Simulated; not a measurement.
# Ir2O4Br, a composed functional: a self-consistent calculation at fixed positions

Program: an electronic-structure code (development build), plane waves with its own PAW datasets. The cell is a crystal's, with a point defect. It was generated, and needn't be a real material.

## Input

Lengths are in Å, energies in eV and positions fractional. Keys for the starting density, mixing and convergence are left out.

```yaml
crystal:
  lattice:
    - [5.279071, -0.103492, 0.018772]
    - [-0.103492, 5.49074, 0.053364]
    - [0.013126, 0.037316, 3.719187]
  atoms:
    - { symbol: Ir, position: [0.990256, 0.963934, 0.981569] }
    - { symbol: Ir, position: [0.514559, 0.50229, 0.490017] }
    - { symbol: O, position: [0.316124, 0.295715, 0.992024] }
    - { symbol: O, position: [0.191027, 0.797403, 0.545674] }
    - { symbol: O, position: [0.669025, 0.633592, 0.000607] }
    - { symbol: O, position: [0.832309, 0.18438, 0.47829] }
    - { symbol: Br, position: [0.963121, 0.491885, 0.012789] }
kpoints:
  mp_grid: { grid: [2, 2, 3], shift: [0, 0, 0] }
magnetization:
  spin_polarized: false
scf:
  occupations: { method: fermi_dirac }
hamiltonian:
  pseudopotentials: { kind: paw }
  xc: { preset: r2scan0, exx: 0.19 }
basis:
  ecutwfc: 500
```

## Result

The hybrid ran on the mesh above. Its free energy and density were then corrected to a 4×4×5 mesh, by adding the change that an r2SCAN run showed between the two meshes.

- Free energy: -28939.3967 eV per cell, -4134.1995 eV per atom (its zero depends on the PAW datasets)
- Valence electrons: 65
- k-points at the start of the run: 8
- Spin: not polarised

Electrons near each atom are the smooth valence density's integral over a sphere (radii in Å: Ir 1.40, O 0.95, Br 1.40). The spheres may overlap, only waves up to 11 Å⁻¹ are summed, and the values aren't ionic charges.

| Atom | Electrons |
|---|---|
| Ir 1 | 15.28 |
| Ir 2 | 15.37 |
| O 3 | 5.46 |
| O 4 | 5.46 |
| O 5 | 5.74 |
| O 6 | 5.42 |
| Br 7 | 6.55 |

Long-wave Fourier components of the smooth valence density, as its integral over the cell times exp(-iG·r), in electrons:

| h k l | d, Å | Re | Im |
|---|---|---|---|
| 0 1 0 | 5.487 | -6.77 | 2.06 |
| 1 0 0 | 5.276 | 4.77 | 2.57 |
| 1 -1 0 | 3.878 | 22.4 | -4.43 |
| 1 1 0 | 3.732 | 23.6 | -0.49 |
| 0 0 1 | 3.719 | 3.46 | 1.29 |
| 0 1 1 | 3.107 | 8.04 | 3.01 |
| 1 0 1 | 3.050 | 16.6 | 1.91 |
| 0 1 -1 | 3.050 | 11.4 | -1.10 |
| 1 0 -1 | 3.029 | 12.6 | -1.37 |
| 0 2 0 | 2.743 | 9.11 | 1.31 |
| 1 -1 -1 | 2.696 | 9.91 | -3.54 |
| 1 -1 1 | 2.673 | 12.4 | -3.14 |
| 1 1 1 | 2.659 | -15.0 | 2.86 |
| 2 0 0 | 2.638 | 9.22 | 0.71 |

This state isn't known to be the ground state.
